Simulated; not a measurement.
# Ga2B6Mo2, a composed functional: a self-consistent calculation at fixed positions

Program: an electronic-structure code (development build), plane waves with its own PAW datasets. The cell is a known structure type with other elements put in, at an estimated volume. It was generated, and needn't be a real material.

## Input

Lengths are in Å, energies in eV and positions fractional. Keys for the starting density, mixing and convergence are left out.

```yaml
crystal:
  lattice:
    - [6.482839, 0.0, 0.0]
    - [0.0, 3.008744, 0.0]
    - [-1.035937, 0.0, 5.046675]
  atoms:
    - { symbol: Ga, position: [0.2909, 0.25, 0.8236] }
    - { symbol: Ga, position: [0.7091, 0.75, 0.1764] }
    - { symbol: B, position: [0.992, 0.25, 0.41] }
    - { symbol: B, position: [0.008, 0.75, 0.59] }
    - { symbol: Mo, position: [0.7783, 0.25, 0.6903] }
    - { symbol: Mo, position: [0.2217, 0.75, 0.3097] }
    - { symbol: B, position: [0.996, 0.25, 0.085] }
    - { symbol: B, position: [0.004, 0.75, 0.915] }
    - { symbol: B, position: [0.475, 0.25, 0.416] }
    - { symbol: B, position: [0.525, 0.75, 0.584] }
kpoints:
  mp_grid: { grid: [2, 4, 2], shift: [0, 0, 0] }
magnetization:
  spin_polarized: false
scf:
  occupations: { method: fermi_dirac, width: 0.0122 }
hamiltonian:
  pseudopotentials: { kind: paw }
  xc:
    exchange: pbe
    correlation: pbe
    exx: { coeff: 0.288, omega: 0.205 }
basis:
  ecutwfc: 420
```

## Result

The hybrid ran on the mesh above. Its free energy and density were then corrected to a 3×6×4 mesh, by adding the change that a PBE run showed between the two meshes.

- Free energy: -18418.2840 eV per cell, -1841.8284 eV per atom (its zero depends on the PAW datasets)
- Valence electrons: 72
- k-points at the start of the run: 12
- Spin: not polarised

Electrons near each atom are the smooth valence density's integral over a sphere (radii in Å: Ga 1.40, B 1.15, Mo 1.40). The spheres may overlap, only waves up to 11 Å⁻¹ are summed, and the values aren't ionic charges.

| Atom | Electrons |
|---|---|
| Ga 1 | 11.99 |
| Ga 2 | 11.99 |
| B 3 | 3.61 |
| B 4 | 3.61 |
| Mo 5 | 13.34 |
| Mo 6 | 13.34 |
| B 7 | 3.60 |
| B 8 | 3.60 |
| B 9 | 3.32 |
| B 10 | 3.32 |

Long-wave Fourier components of the smooth valence density, as its integral over the cell times exp(-iG·r), in electrons:

| h k l | d, Å | Re | Im |
|---|---|---|---|
| 1 0 0 | 6.350 | 3.41 | 0.00 |
| 0 0 1 | 5.047 | -2.11 | 0.00 |
| 1 0 -1 | 4.406 | 0.65 | 0.00 |
| 1 0 1 | 3.613 | -0.09 | 0.00 |
| 2 0 0 | 3.175 | -22.5 | 0.00 |
| 2 0 -1 | 2.970 | 8.39 | 0.00 |
| 1 1 0 | 2.719 | -3.15 | 0.00 |
| 1 -1 0 | 2.719 | 3.15 | 0.00 |
| 0 1 1 | 2.584 | 23.4 | 0.00 |
| 0 1 -1 | 2.584 | -23.4 | 0.00 |
| 1 0 -2 | 2.526 | -19.7 | 0.00 |
| 0 0 2 | 2.523 | -15.9 | 0.00 |
| 1 1 -1 | 2.485 | -8.38 | 0.00 |
| 1 -1 -1 | 2.485 | 8.38 | 0.00 |

This state isn't known to be the ground state.
